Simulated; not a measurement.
# Zr3In, PBE: a self-consistent calculation at fixed positions

Program: an electronic-structure code (development build), plane waves with its own PAW datasets. The cell is disordered. It was generated, and needn't be a real material.

## Input

Lengths are in Å, energies in eV and positions fractional. Keys for the starting density, mixing and convergence are left out.

```yaml
crystal:
  lattice:
    - [4.28235, 0.399806, -0.731651]
    - [-0.311056, 4.32574, -0.427516]
    - [0.166168, 0.590581, 5.147277]
  atoms:
    - { symbol: Zr, position: [0.886815, 0.309235, 0.23889] }
    - { symbol: Zr, position: [0.337188, 0.132296, 0.859136] }
    - { symbol: Zr, position: [0.385495, 0.770436, 0.368276] }
    - { symbol: In, position: [0.919738, 0.648889, 0.757476] }
kpoints:
  mp_grid: { grid: [4, 4, 4], shift: [0.5, 0.5, 0.0] }
magnetization:
  spin_polarized: false
scf:
  occupations: { method: fermi_dirac }
  lower_state_search: "off"
hamiltonian:
  pseudopotentials: { kind: paw }
  xc: pbe
basis:
  ecutwfc: 420
```

## Result

- Free energy: -18148.3191 eV per cell, -4537.0798 eV per atom (its zero depends on the PAW datasets)
- Energy extrapolated to zero smearing: -18148.2383 eV per cell
- Valence electrons: 49
- k-points at the start of the run: 32
- Spin: not polarised

Electrons near each atom are the smooth valence density's integral over a sphere (radii in Å: Zr 1.40, In 1.40). The spheres may overlap, only waves up to 11 Å⁻¹ are summed, and the values aren't ionic charges.

| Atom | Electrons |
|---|---|
| Zr 1 | 10.05 |
| Zr 2 | 10.05 |
| Zr 3 | 10.04 |
| In 4 | 11.70 |

Long-wave Fourier components of the smooth valence density, as its integral over the cell times exp(-iG·r), in electrons:

| h k l | d, Å | Re | Im |
|---|---|---|---|
| 0 0 1 | 5.143 | 0.75 | 1.72 |
| 0 1 0 | 4.354 | -2.18 | 2.23 |
| 1 0 0 | 4.325 | 4.30 | -2.45 |
| 1 0 -1 | 3.535 | 0.41 | -3.47 |
| 0 1 1 | 3.353 | -2.37 | -7.42 |
| 0 1 -1 | 3.294 | 6.05 | -7.87 |
| 1 1 0 | 3.131 | -7.77 | -8.87 |
| 1 0 1 | 3.123 | 3.05 | 3.04 |
| 1 -1 0 | 3.010 | -8.91 | -6.53 |
| 1 1 -1 | 2.771 | 4.88 | 16.5 |
| 1 -1 -1 | 2.719 | -12.3 | -13.2 |
| 1 1 1 | 2.587 | -14.5 | -11.2 |
| 0 0 2 | 2.571 | -12.6 | 9.33 |
| 1 -1 1 | 2.492 | 16.8 | 1.78 |

This state isn't known to be the ground state.
